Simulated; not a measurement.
# Sc3SnSi, r2SCAN: a self-consistent calculation at fixed positions

Program: an electronic-structure code (development build), plane waves with its own PAW datasets. The cell is a known structure type with other elements put in, at an estimated volume. It was generated, and needn't be a real material.

## Input

Lengths are in Å, energies in eV and positions fractional. Keys for the starting density, mixing and convergence are left out.

```yaml
crystal:
  lattice:
    - [4.733087, 0.0, 0.0]
    - [0.0, 4.733087, 0.0]
    - [0.0, 0.0, 4.733087]
  atoms:
    - { symbol: Sc, position: [0.0, 0.5, 0.5] }
    - { symbol: Sc, position: [0.5, 0.0, 0.5] }
    - { symbol: Sc, position: [0.5, 0.5, 0.0] }
    - { symbol: Sn, position: [0.0, 0.0, 0.0] }
    - { symbol: Si, position: [0.5, 0.5, 0.5] }
kpoints:
  mp_grid: { grid: [4, 4, 4], shift: [0.0, 0.0, 0.0] }
magnetization:
  spin_polarized: false
scf:
  occupations: { method: fermi_dirac }
  lower_state_search: "off"
hamiltonian:
  pseudopotentials: { kind: paw }
  xc: r2scan
basis:
  ecutwfc: 500
```

## Result

- Free energy: -13101.3540 eV per cell, -2620.2708 eV per atom (its zero depends on the PAW datasets)
- Energy extrapolated to zero smearing: -13101.3269 eV per cell
- Valence electrons: 51
- k-points at the start of the run: 10
- Spin: not polarised

Electrons near each atom are the smooth valence density's integral over a sphere (radii in Å: Sc 1.40, Sn 1.40, Si 1.40). The spheres may overlap, only waves up to 11 Å⁻¹ are summed, and the values aren't ionic charges.

| Atom | Electrons |
|---|---|
| Sc 1 | 9.73 |
| Sc 2 | 9.73 |
| Sc 3 | 9.73 |
| Sn 4 | 12.24 |
| Si 5 | 4.29 |

Long-wave Fourier components of the smooth valence density, as its integral over the cell times exp(-iG·r), in electrons:

| h k l | d, Å | Re | Im |
|---|---|---|---|
| 0 0 1 | 4.733 | -0.12 | 0.00 |
| 0 1 0 | 4.733 | -0.12 | 0.00 |
| 1 0 0 | 4.733 | -0.12 | 0.00 |
| 0 1 1 | 3.347 | 3.74 | 0.00 |
| 0 1 -1 | 3.347 | 3.74 | 0.00 |
| 1 0 1 | 3.347 | 3.74 | 0.00 |
| 1 0 -1 | 3.347 | 3.74 | 0.00 |
| 1 1 0 | 3.347 | 3.74 | 0.00 |
| 1 -1 0 | 3.347 | 3.74 | 0.00 |
| 1 1 1 | 2.733 | 24.0 | 0.00 |
| 1 1 -1 | 2.733 | 24.0 | 0.00 |
| 1 -1 1 | 2.733 | 24.0 | 0.00 |
| 1 -1 -1 | 2.733 | 24.0 | 0.00 |
| 0 0 2 | 2.366 | 21.7 | 0.00 |

This state isn't known to be the ground state.
